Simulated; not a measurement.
# BCH5, a composed functional: a self-consistent calculation at fixed positions

Program: an electronic-structure code (development build), plane waves with its own PAW datasets. The system is an isolated atom, molecule or cluster in a periodic box.

## Input

Lengths are in Å, energies in eV and positions fractional. Keys for the starting density, mixing and convergence are left out.

```yaml
crystal:
  lattice:
    - [11.36067, 0.0, 0.0]
    - [0.0, 11.396779, 0.0]
    - [0.0, 0.0, 11.185102]
  atoms:
    - { symbol: B, position: [0.469351372, 0.542713069, 0.424990152] }
    - { symbol: C, position: [0.52474821, 0.466155848, 0.542457849] }
    - { symbol: H, position: [0.515157463, 0.619650643, 0.387547442] }
    - { symbol: H, position: [0.381558292, 0.519033016, 0.388815036] }
    - { symbol: H, position: [0.618441708, 0.500363758, 0.542050641] }
    - { symbol: H, position: [0.474836391, 0.468861312, 0.612452558] }
    - { symbol: H, position: [0.531765378, 0.380349357, 0.501017009] }
kpoints:
  mp_grid: { grid: [1, 1, 1], shift: [0.0, 0.0, 0.0] }
magnetization:
  spin_polarized: false
scf:
  occupations: { method: fermi_dirac }
  lower_state_search: "off"
hamiltonian:
  pseudopotentials: { kind: paw }
  xc: { exchange: r2scan, correlation: pbesol }
basis:
  ecutwfc: 500
```

## Result

- Free energy: -489.9939 eV per cell, -69.9991 eV per atom (its zero depends on the PAW datasets)
- Energy extrapolated to zero smearing: -489.9939 eV per cell
- Valence electrons: 12
- k-points at the start of the run: 1
- Spin: not polarised

Electrons near each atom are the smooth valence density's integral over a sphere (radii in Å: B 1.15, C 1.06, H 0.66). The spheres may overlap, only waves up to 11 Å⁻¹ are summed, and the values aren't ionic charges.

| Atom | Electrons |
|---|---|
| B 1 | 3.31 |
| C 2 | 4.60 |
| H 3 | 0.89 |
| H 4 | 0.88 |
| H 5 | 0.83 |
| H 6 | 1.04 |
| H 7 | 0.88 |

Long-wave Fourier components of the smooth valence density, as its integral over the cell times exp(-iG·r), in electrons:

| h k l | d, Å | Re | Im |
|---|---|---|---|
| 0 1 0 | 11.397 | -10.8 | -0.12 |
| 1 0 0 | 11.361 | -10.9 | 0.18 |
| 0 0 1 | 11.185 | -10.4 | -0.63 |
| 1 1 0 | 8.046 | 10.1 | 0.02 |
| 1 -1 0 | 8.046 | 9.43 | -0.26 |
| 0 1 1 | 7.983 | 10.6 | 0.74 |
| 0 1 -1 | 7.983 | 8.15 | -0.07 |
| 1 0 1 | 7.970 | 8.55 | 0.11 |
| 1 0 -1 | 7.970 | 10.3 | -0.84 |
| 1 1 1 | 6.532 | -9.08 | -0.35 |
| 1 1 -1 | 6.532 | -8.52 | 0.27 |
| 1 -1 1 | 6.532 | -6.19 | 0.41 |
| 1 -1 -1 | 6.532 | -10.1 | 0.86 |
| 0 2 0 | 5.698 | 7.91 | 0.30 |

This state isn't known to be the ground state.
